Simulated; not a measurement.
# Fe2Ni4Se8, r2SCAN: a self-consistent calculation at fixed positions

Program: an electronic-structure code (development build), plane waves with its own PAW datasets. The cell is a known structure type with other elements put in, then strained and with its atoms displaced. It was generated, and needn't be a real material.

## Input

Lengths are in Å, energies in eV and positions fractional. Keys for the starting density, mixing and convergence are left out.

```yaml
crystal:
  lattice:
    - [0.130597, 5.371968, 5.210453]
    - [5.42027, 0.151791, 5.189259]
    - [5.253056, 5.183561, 0.319004]
  atoms:
    - { symbol: Fe, position: [0.10245, 0.158289, 0.12049] }
    - { symbol: Fe, position: [0.853192, 0.872244, 0.896575] }
    - { symbol: Ni, position: [0.488335, 0.472375, 0.500335] }
    - { symbol: Ni, position: [0.015567, 0.48567, 0.498701] }
    - { symbol: Ni, position: [0.4943, 0.487421, 0.994586] }
    - { symbol: Ni, position: [0.527284, 0.013946, 0.476277] }
    - { symbol: Se, position: [0.253434, 0.235924, 0.257648] }
    - { symbol: Se, position: [0.287413, 0.744458, 0.735517] }
    - { symbol: Se, position: [0.251735, 0.241004, 0.719634] }
    - { symbol: Se, position: [0.758931, 0.24832, 0.756232] }
    - { symbol: Se, position: [0.703185, 0.267269, 0.278794] }
    - { symbol: Se, position: [0.734288, 0.738975, 0.755645] }
    - { symbol: Se, position: [0.221813, 0.766721, 0.273423] }
    - { symbol: Se, position: [0.69562, 0.744298, 0.28358] }
kpoints:
  mp_grid: { grid: [3, 3, 3], shift: [0.5, 0.5, 0.0] }
magnetization:
  spin_polarized: false
scf:
  occupations: { method: gaussian, width: 0.1478 }
  lower_state_search: "off"
hamiltonian:
  pseudopotentials: { kind: paw }
  xc: r2scan
basis:
  ecutwfc: 500
```

## Result

- Free energy: -76178.1609 eV per cell, -5441.2972 eV per atom (its zero depends on the PAW datasets)
- Energy extrapolated to zero smearing: -76178.1062 eV per cell
- Valence electrons: 232
- k-points at the start of the run: 14
- Spin: not polarised

Electrons near each atom are the smooth valence density's integral over a sphere (radii in Å: Fe 1.40, Ni 1.38, Se 1.40). The spheres may overlap, only waves up to 11 Å⁻¹ are summed, and the values aren't ionic charges.

| Atom | Electrons |
|---|---|
| Fe 1 | 15.76 |
| Fe 2 | 15.75 |
| Ni 3 | 17.67 |
| Ni 4 | 17.47 |
| Ni 5 | 17.52 |
| Ni 6 | 17.75 |
| Se 7 | 15.05 |
| Se 8 | 14.95 |
| Se 9 | 15.14 |
| Se 10 | 15.06 |
| Se 11 | 15.29 |
| Se 12 | 14.97 |
| Se 13 | 14.97 |
| Se 14 | 15.11 |

Long-wave Fourier components of the smooth valence density, as its integral over the cell times exp(-iG·r), in electrons:

| h k l | d, Å | Re | Im |
|---|---|---|---|
| 1 1 1 | 6.202 | 16.7 | -2.95 |
| 1 0 0 | 5.995 | -23.4 | 1.33 |
| 0 1 0 | 5.956 | -14.7 | -8.78 |
| 0 0 1 | 5.703 | -22.0 | -2.79 |
| 0 1 1 | 5.264 | -1.38 | -0.02 |
| 1 0 1 | 5.193 | 1.95 | 6.12 |
| 1 1 0 | 5.026 | -2.48 | 1.20 |
| 1 2 1 | 3.746 | -25.7 | -2.06 |
| 2 1 1 | 3.738 | -24.6 | -4.62 |
| 1 -1 0 | 3.716 | 25.9 | 5.53 |
| 1 1 2 | 3.679 | -26.3 | 19.1 |
| 1 0 -1 | 3.534 | 26.7 | 2.80 |
| 0 1 -1 | 3.497 | 24.5 | 6.18 |
| 1 2 2 | 3.222 | -36.9 | -3.49 |

This state isn't known to be the ground state.
